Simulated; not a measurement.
# Ti2Ge2Tb2, r2SCAN: a self-consistent calculation at fixed positions

Program: an electronic-structure code (development build), plane waves with its own PAW datasets. The cell matches entry 1526897 of the Crystallography Open Database, at 1.028 times its volume per atom.

## Input

Lengths are in Å, energies in eV and positions fractional. Keys for the starting density, mixing and convergence are left out.

```yaml
crystal:
  lattice:
    - [4.076371, 0.0, 0.0]
    - [0.0, 4.076371, 0.0]
    - [0.0, 0.0, 7.705643]
  atoms:
    - { symbol: Ti, position: [0.75, 0.25, 0.0] }
    - { symbol: Ti, position: [0.25, 0.75, 0.0] }
    - { symbol: Ge, position: [0.25, 0.25, 0.247] }
    - { symbol: Ge, position: [0.75, 0.75, 0.753] }
    - { symbol: Tb, position: [0.25, 0.25, 0.656] }
    - { symbol: Tb, position: [0.75, 0.75, 0.344] }
kpoints:
  mp_grid: { grid: [5, 5, 3], shift: [0.5, 0.5, 0.0] }
magnetization:
  spin_polarized: false
scf:
  occupations: { method: cold, width: 0.03 }
hamiltonian:
  pseudopotentials: { kind: paw }
  xc: r2scan
basis:
  ecutwfc: 500
```

## Result

- Free energy: -33521.2900 eV per cell, -5586.8817 eV per atom (its zero depends on the PAW datasets)
- Energy extrapolated to zero smearing: -33521.2904 eV per cell
- Valence electrons: 90
- k-points at the start of the run: 38 (the crystal's symmetry wasn't imposed)
- Spin: not polarised

Electrons near each atom are the smooth valence density's integral over a sphere (radii in Å: Ti 1.40, Ge 1.40, Tb 1.40). The spheres may overlap, only waves up to 11 Å⁻¹ are summed, and the values aren't ionic charges.

| Atom | Electrons |
|---|---|
| Ti 1 | 10.77 |
| Ti 2 | 10.77 |
| Ge 3 | 13.20 |
| Ge 4 | 13.20 |
| Tb 5 | 16.79 |
| Tb 6 | 16.79 |

Long-wave Fourier components of the smooth valence density, as its integral over the cell times exp(-iG·r), in electrons:

| h k l | d, Å | Re | Im |
|---|---|---|---|
| 0 0 1 | 7.706 | 3.27 | 0.00 |
| 0 0 2 | 3.853 | -15.3 | 0.00 |
| 0 1 1 | 3.603 | 0.37 | -0.01 |
| 0 1 -1 | 3.603 | -0.37 | 0.01 |
| 1 0 1 | 3.603 | 0.37 | 0.01 |
| 1 0 -1 | 3.603 | -0.37 | -0.01 |
| 1 1 0 | 2.882 | -27.6 | 0.00 |
| 1 -1 0 | 2.882 | 27.6 | 0.02 |
| 0 1 2 | 2.800 | -20.8 | 0.01 |
| 0 1 -2 | 2.800 | 20.8 | -0.01 |
| 1 0 2 | 2.800 | -20.8 | -0.01 |
| 1 0 -2 | 2.800 | 20.8 | 0.01 |
| 1 1 1 | 2.700 | 24.7 | 0.00 |
| 1 1 -1 | 2.700 | 24.7 | 0.00 |

This state isn't known to be the ground state.
